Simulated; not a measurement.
# Pd4O4, PBE: a self-consistent calculation at fixed positions

Program: an electronic-structure code (development build), plane waves with its own PAW datasets. The cell is strained, with displaced atoms. It was generated, and needn't be a real material.

## Input

Lengths are in Å, energies in eV and positions fractional. Keys for the starting density, mixing and convergence are left out.

```yaml
crystal:
  lattice:
    - [6.066388, 3.164553, 0.1918]
    - [0.06305, 6.203005, 0.000373]
    - [3.183497, 0.031848, 5.459082]
  atoms:
    - { symbol: Pd, position: [0.982419, 0.017476, 0.005247], spin: 1.0 }
    - { symbol: Pd, position: [0.983501, 0.489328, 0.983691], spin: 1.0 }
    - { symbol: Pd, position: [0.471414, 0.224392, 0.020205], spin: 1.0 }
    - { symbol: Pd, position: [0.516644, 0.75159, 0.042108], spin: 1.0 }
    - { symbol: O, position: [0.009965, 0.224653, 0.478922] }
    - { symbol: O, position: [0.012119, 0.779266, 0.497928] }
    - { symbol: O, position: [0.505004, 0.968297, 0.509064] }
    - { symbol: O, position: [0.510759, 0.45185, 0.483153] }
kpoints:
  mp_grid: { grid: [4, 4, 4], shift: [0.5, 0.5, 0.5] }
magnetization:
  spin_polarized: true
scf:
  occupations: { method: fermi_dirac, width: 0.0313 }
hamiltonian:
  pseudopotentials: { kind: paw }
  xc: pbe
basis:
  ecutwfc: 420
```

## Result

- Free energy: -30134.7528 eV per cell, -3766.8441 eV per atom (its zero depends on the PAW datasets)
- Energy extrapolated to zero smearing: -30134.7247 eV per cell
- Valence electrons: 96
- k-points at the start of the run: 32
- Spin: collinear
- Total spin moment of the cell: about 8.0 μB

Electrons near each atom are the smooth valence density's integral over a sphere (radii in Å: Pd 1.40, O 0.95). The spheres may overlap, only waves up to 11 Å⁻¹ are summed, and the values aren't ionic charges. The spin moments are the program's own, from other spheres that don't overlap.

| Atom | Electrons | Spin moment, μB |
|---|---|---|
| Pd 1 | 16.72 | 0.50 |
| Pd 2 | 16.80 | 0.53 |
| Pd 3 | 16.75 | 0.50 |
| Pd 4 | 16.79 | 0.57 |
| O 5 | 5.09 | 1.53 |
| O 6 | 5.08 | 1.56 |
| O 7 | 5.09 | 1.55 |
| O 8 | 5.09 | 1.55 |

Long-wave Fourier components of the smooth valence density, as the integral over the cell of the density times exp(-iG·r), in electrons:

| h k l | d, Å | Re | Im |
|---|---|---|---|
| 1 0 1 | 5.398 | 0.71 | 8.86 |
| 0 0 1 | 5.355 | 39.2 | -5.98 |
| 1 1 0 | 5.346 | -4.89 | -3.21 |
| 0 1 0 | 5.262 | 4.58 | -3.11 |
| 1 0 0 | 5.116 | 0.15 | 1.99 |
| 1 1 1 | 4.449 | -10.1 | -4.82 |
| 0 1 -1 | 4.404 | -0.61 | -0.70 |
| 2 1 1 | 3.389 | 9.24 | -3.15 |
| 1 1 -1 | 3.349 | -5.00 | -1.10 |
| 1 -1 1 | 3.327 | 1.93 | -0.23 |
| 0 1 1 | 3.326 | 1.49 | -3.33 |
| 1 0 2 | 3.159 | 1.84 | 13.0 |
| 1 2 0 | 3.101 | 29.5 | 2.70 |
| 2 0 1 | 3.013 | 27.0 | 4.30 |

This state isn't known to be the ground state.
